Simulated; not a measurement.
# OHg, a composed functional: a self-consistent calculation at fixed positions

Program: an electronic-structure code (development build), plane waves with its own PAW datasets. The system is an isolated atom, molecule or cluster in a periodic box.

## Input

Lengths are in Å, energies in eV and positions fractional. Keys for the starting density, mixing and convergence are left out.

```yaml
crystal:
  lattice:
    - [11.547873, 0.0, 0.0]
    - [0.0, 10.96641, 0.0]
    - [0.0, 0.0, 11.29574]
  atoms:
    - { symbol: O, position: [0.4171, 0.672528, 0.972233] }
    - { symbol: Hg, position: [0.220552, 0.563352, 0.936553] }
kpoints:
  mp_grid: { grid: [1, 1, 1], shift: [0.0, 0.0, 0.0] }
magnetization:
  spin_polarized: false
scf:
  occupations: { method: fermi_dirac }
  lower_state_search: "off"
hamiltonian:
  pseudopotentials: { kind: paw }
  xc: { exchange: r2scan, correlation: pbe }
basis:
  ecutwfc: 500
```

## Result

- Free energy: -14387.1775 eV per cell, -7193.5887 eV per atom (its zero depends on the PAW datasets)
- Energy extrapolated to zero smearing: -14387.0557 eV per cell
- Valence electrons: 26
- k-points at the start of the run: 1
- Spin: not polarised

Electrons near each atom are the smooth valence density's integral over a sphere (radii in Å: O 0.95, Hg 1.40). The spheres may overlap, only waves up to 11 Å⁻¹ are summed, and the values aren't ionic charges.

| Atom | Electrons |
|---|---|
| O 1 | 5.19 |
| Hg 2 | 18.36 |

Long-wave Fourier components of the smooth valence density, as its integral over the cell times exp(-iG·r), in electrons:

| h k l | d, Å | Re | Im |
|---|---|---|---|
| 1 0 0 | 11.548 | -1.89 | -21.8 |
| 0 0 1 | 11.296 | 23.6 | 8.43 |
| 0 1 0 | 10.966 | -20.3 | 12.8 |
| 1 0 1 | 8.075 | 5.49 | -19.2 |
| 1 0 -1 | 8.075 | -9.54 | -20.0 |
| 1 1 0 | 7.952 | 8.99 | 14.7 |
| 1 -1 0 | 7.952 | -10.3 | 21.3 |
| 0 1 1 | 7.868 | -22.0 | 4.71 |
| 0 1 -1 | 7.868 | -14.6 | 18.8 |
| 1 1 1 | 6.502 | 2.18 | 15.2 |
| 1 1 -1 | 6.502 | 14.5 | 10.6 |
| 1 -1 1 | 6.502 | -15.9 | 15.5 |
| 1 -1 -1 | 6.502 | -2.44 | 23.1 |
| 2 0 0 | 5.774 | -13.2 | -1.26 |

This state isn't known to be the ground state.
